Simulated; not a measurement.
# Sr2Cu3S2O2, a composed functional: a self-consistent calculation at fixed positions

Program: an electronic-structure code (development build), plane waves with its own PAW datasets. The cell is disordered. It was generated, and needn't be a real material.

## Input

Lengths are in Å, energies in eV and positions fractional. Keys for the starting density, mixing and convergence are left out.

```yaml
crystal:
  lattice:
    - [5.186864, 0.631761, -0.443248]
    - [-0.164122, 4.694287, 0.233145]
    - [0.510884, 0.270463, 6.214195]
  atoms:
    - { symbol: Sr, position: [0.884286, 0.53685, 0.46285] }
    - { symbol: Sr, position: [0.57282, 0.94223, 0.934263] }
    - { symbol: Cu, position: [0.404145, 0.479513, 0.699671] }
    - { symbol: S, position: [0.227965, 0.35155, 0.082912] }
    - { symbol: S, position: [0.039032, 0.68848, 0.856574] }
    - { symbol: Cu, position: [0.36418, 0.678878, 0.31239] }
    - { symbol: Cu, position: [0.555669, 0.07829, 0.468151] }
    - { symbol: O, position: [0.845514, 0.129913, 0.219898] }
    - { symbol: O, position: [0.73738, 0.417777, 0.003516] }
kpoints:
  mp_grid: { grid: [4, 4, 3], shift: [0.5, 0.0, 0.5] }
magnetization:
  spin_polarized: false
scf:
  occupations: { method: fermi_dirac, width: 0.0458 }
  lower_state_search: "off"
hamiltonian:
  pseudopotentials: { kind: paw }
  xc: { exchange: rpw86, correlation: pbe }
basis:
  ecutwfc: 420
```

## Result

- Free energy: -30099.6267 eV per cell, -3344.4030 eV per atom (its zero depends on the PAW datasets)
- Energy extrapolated to zero smearing: -30099.6088 eV per cell
- Valence electrons: 101
- k-points at the start of the run: 24
- Spin: not polarised

Electrons near each atom are the smooth valence density's integral over a sphere (radii in Å: Sr 1.40, Cu 1.40, S 1.32, O 0.95). The spheres may overlap, only waves up to 11 Å⁻¹ are summed, and the values aren't ionic charges.

| Atom | Electrons |
|---|---|
| Sr 1 | 8.15 |
| Sr 2 | 8.21 |
| Cu 3 | 18.60 |
| S 4 | 5.35 |
| S 5 | 5.46 |
| Cu 6 | 18.53 |
| Cu 7 | 18.48 |
| O 8 | 5.45 |
| O 9 | 5.45 |

Long-wave Fourier components of the smooth valence density, as its integral over the cell times exp(-iG·r), in electrons:

| h k l | d, Å | Re | Im |
|---|---|---|---|
| 0 0 1 | 6.216 | -16.0 | -5.93 |
| 1 0 0 | 5.226 | -35.2 | -4.30 |
| 0 1 0 | 4.668 | -14.4 | 3.09 |
| 1 0 -1 | 4.011 | 15.0 | 6.15 |
| 1 0 1 | 3.990 | 18.0 | -0.62 |
| 0 1 1 | 3.905 | 3.75 | -11.7 |
| 1 1 0 | 3.632 | 9.93 | 17.5 |
| 0 1 -1 | 3.581 | -7.63 | 10.6 |
| 1 -1 0 | 3.348 | -16.7 | 18.3 |
| 1 1 1 | 3.231 | -11.3 | -15.9 |
| 0 0 2 | 3.108 | 0.02 | 11.6 |
| 1 1 -1 | 3.049 | 14.0 | -5.22 |
| 1 -1 -1 | 3.035 | 0.40 | -19.9 |
| 1 -1 1 | 2.868 | 20.5 | 16.8 |

This state isn't known to be the ground state.
